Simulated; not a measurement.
# CuO2Ca2Br2, r2SCAN +U: a self-consistent calculation at fixed positions

Program: an electronic-structure code (development build), plane waves with its own PAW datasets. The cell matches entry 2002175 of the Crystallography Open Database, at 1.011 times its volume per atom.

## Input

Lengths are in Å, energies in eV and positions fractional. Keys for the starting density, mixing and convergence are left out.

```yaml
crystal:
  lattice:
    - [-1.9444607, 1.9444607, 8.66301148]
    - [1.9444607, -1.9444607, 8.66301148]
    - [1.9444607, 1.9444607, -8.66301148]
  atoms:
    - { symbol: Cu, position: [0.0, 0.0, 0.0] }
    - { symbol: O, position: [0.5, 0.0, 0.5] }
    - { symbol: O, position: [0.0, 0.5, 0.5] }
    - { symbol: Ca, position: [0.4097, 0.4097, 0.0] }
    - { symbol: Ca, position: [0.5903, 0.5903, 0.0] }
    - { symbol: Br, position: [0.1707, 0.1707, 0.0] }
    - { symbol: Br, position: [0.8293, 0.8293, 0.0] }
kpoints:
  mp_grid: { grid: [5, 5, 7], shift: [0.5, 0.5, 0.0] }
magnetization:
  spin_polarized: true
scf:
  occupations: { method: fermi_dirac }
hamiltonian:
  pseudopotentials: { kind: paw }
  xc: r2scan
  hubbard:
    projectors: all-electron-ortho-atomic
    sites: [{ species: Cu, l: d, u_eff: 2.16 }]
basis:
  ecutwfc: 500
```

## Result

- Free energy: -17006.8774 eV per cell, -2429.5539 eV per atom (its zero depends on the PAW datasets)
- Energy extrapolated to zero smearing: -17006.8688 eV per cell
- Valence electrons: 65
- k-points at the start of the run: 54
- Spin: collinear
- Total spin moment of the cell: about 0.6 μB

Electrons near each atom are the smooth valence density's integral over a sphere (radii in Å: Cu 1.40, O 0.95, Ca 1.40, Br 1.40). The spheres may overlap, only waves up to 11 Å⁻¹ are summed, and the values aren't ionic charges. The spin moments are the program's own, from other spheres that don't overlap.

| Atom | Electrons | Spin moment, μB |
|---|---|---|
| Cu 1 | 19.16 | 0.45 |
| O 2 | 5.72 | 0.07 |
| O 3 | 5.72 | 0.07 |
| Ca 4 | 8.45 | 0.00 |
| Ca 5 | 8.45 | 0.00 |
| Br 6 | 6.13 | 0.00 |
| Br 7 | 6.13 | 0.00 |

Eigenvalues of the Hubbard occupation matrices (spin up; spin down):

- Cu 1 3d: 0.93 0.98 1.00 1.00 1.00; 0.52 0.98 1.00 1.00 1.00

Long-wave Fourier components of the smooth valence density, as its integral over the cell times exp(-iG·r), in electrons:

| h k l | d, Å | Re | Im |
|---|---|---|---|
| 1 1 -1 | 8.663 | 30.7 | 0.00 |
| 2 2 -2 | 4.332 | 14.2 | 0.00 |
| 0 1 0 | 3.795 | 8.56 | 0.00 |
| 0 1 -1 | 3.795 | 8.56 | 0.00 |
| 1 0 0 | 3.795 | 8.56 | 0.00 |
| 1 0 -1 | 3.795 | 8.56 | 0.00 |
| 1 2 -2 | 3.226 | 9.79 | 0.00 |
| 1 2 -1 | 3.226 | 9.79 | 0.00 |
| 2 1 -2 | 3.226 | 9.79 | 0.00 |
| 2 1 -1 | 3.226 | 9.79 | 0.00 |
| 3 3 -3 | 2.888 | 17.7 | 0.00 |
| 0 0 1 | 2.750 | 20.5 | 0.00 |
| 1 -1 0 | 2.750 | 20.5 | 0.00 |
| 0 2 -1 | 2.621 | 7.28 | 0.00 |

This state isn't known to be the ground state.
